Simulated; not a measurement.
# F8Cs2As2, a composed functional: a self-consistent calculation at fixed positions

Program: an electronic-structure code (development build), plane waves with its own PAW datasets. The cell matches entry 7117910 of the Crystallography Open Database, at 0.997 times its volume per atom.

## Input

Lengths are in Å, energies in eV and positions fractional. Keys for the starting density, mixing and convergence are left out.

```yaml
crystal:
  lattice:
    - [6.590199, 0.0, 0.0]
    - [0.0, 4.867572, 0.0]
    - [-3.167164, 0.0, 7.870615]
  atoms:
    - { symbol: F, position: [0.5457, 0.956, 0.704] }
    - { symbol: F, position: [0.4543, 0.456, 0.296] }
    - { symbol: Cs, position: [0.09711, 0.7934, 0.78213] }
    - { symbol: Cs, position: [0.90289, 0.2934, 0.21787] }
    - { symbol: F, position: [0.494, 0.3642, 0.8738] }
    - { symbol: F, position: [0.506, 0.8642, 0.1262] }
    - { symbol: As, position: [0.54168, 0.2912, 0.68915] }
    - { symbol: As, position: [0.45832, 0.7912, 0.31085] }
    - { symbol: F, position: [0.8398, 0.315, 0.8337] }
    - { symbol: F, position: [0.1602, 0.815, 0.1663] }
    - { symbol: F, position: [0.2339, 0.283, 0.5867] }
    - { symbol: F, position: [0.7661, 0.783, 0.4133] }
kpoints:
  mp_grid: { grid: [3, 4, 3], shift: [0.5, 0.5, 0.5] }
magnetization:
  spin_polarized: false
scf:
  occupations: { method: fermi_dirac }
  lower_state_search: "off"
hamiltonian:
  pseudopotentials: { kind: paw }
  xc: { exchange: { pbe: 0.43, b88: 0.57 }, correlation: lda }
basis:
  ecutwfc: 420
```

## Result

- Free energy: -27847.4225 eV per cell, -2320.6185 eV per atom (its zero depends on the PAW datasets)
- Energy extrapolated to zero smearing: -27847.4225 eV per cell
- Valence electrons: 104
- k-points at the start of the run: 10
- Spin: not polarised

Electrons near each atom are the smooth valence density's integral over a sphere (radii in Å: F 0.96, Cs 1.40, As 1.40). The spheres may overlap, only waves up to 11 Å⁻¹ are summed, and the values aren't ionic charges.

| Atom | Electrons |
|---|---|
| F 1 | 6.86 |
| F 2 | 6.86 |
| Cs 3 | 6.70 |
| Cs 4 | 6.70 |
| F 5 | 6.79 |
| F 6 | 6.79 |
| As 7 | 15.81 |
| As 8 | 15.81 |
| F 9 | 6.75 |
| F 10 | 6.75 |
| F 11 | 6.75 |
| F 12 | 6.75 |

Long-wave Fourier components of the smooth valence density, as the integral over the cell of the density times exp(-iG·r), in electrons:

| h k l | d, Å | Re | Im |
|---|---|---|---|
| 0 0 1 | 7.871 | -6.48 | 0.00 |
| 1 0 0 | 6.114 | -31.9 | 0.00 |
| 1 0 -1 | 6.043 | 13.4 | 0.00 |
| 0 1 1 | 4.140 | 31.2 | -3.14 |
| 0 1 -1 | 4.140 | -31.2 | 3.14 |
| 1 0 1 | 4.138 | 1.21 | 0.00 |
| 1 0 -2 | 4.073 | 27.3 | 0.00 |
| 0 0 2 | 3.935 | -35.3 | 0.00 |
| 1 1 0 | 3.808 | 6.77 | -0.96 |
| 1 -1 0 | 3.808 | -6.77 | -0.96 |
| 1 1 -1 | 3.791 | 37.5 | -4.39 |
| 1 -1 -1 | 3.791 | -37.5 | -4.39 |
| 2 0 -1 | 3.295 | -7.62 | 0.00 |
| 1 1 1 | 3.152 | -7.73 | -4.84 |

This state isn't known to be the ground state.
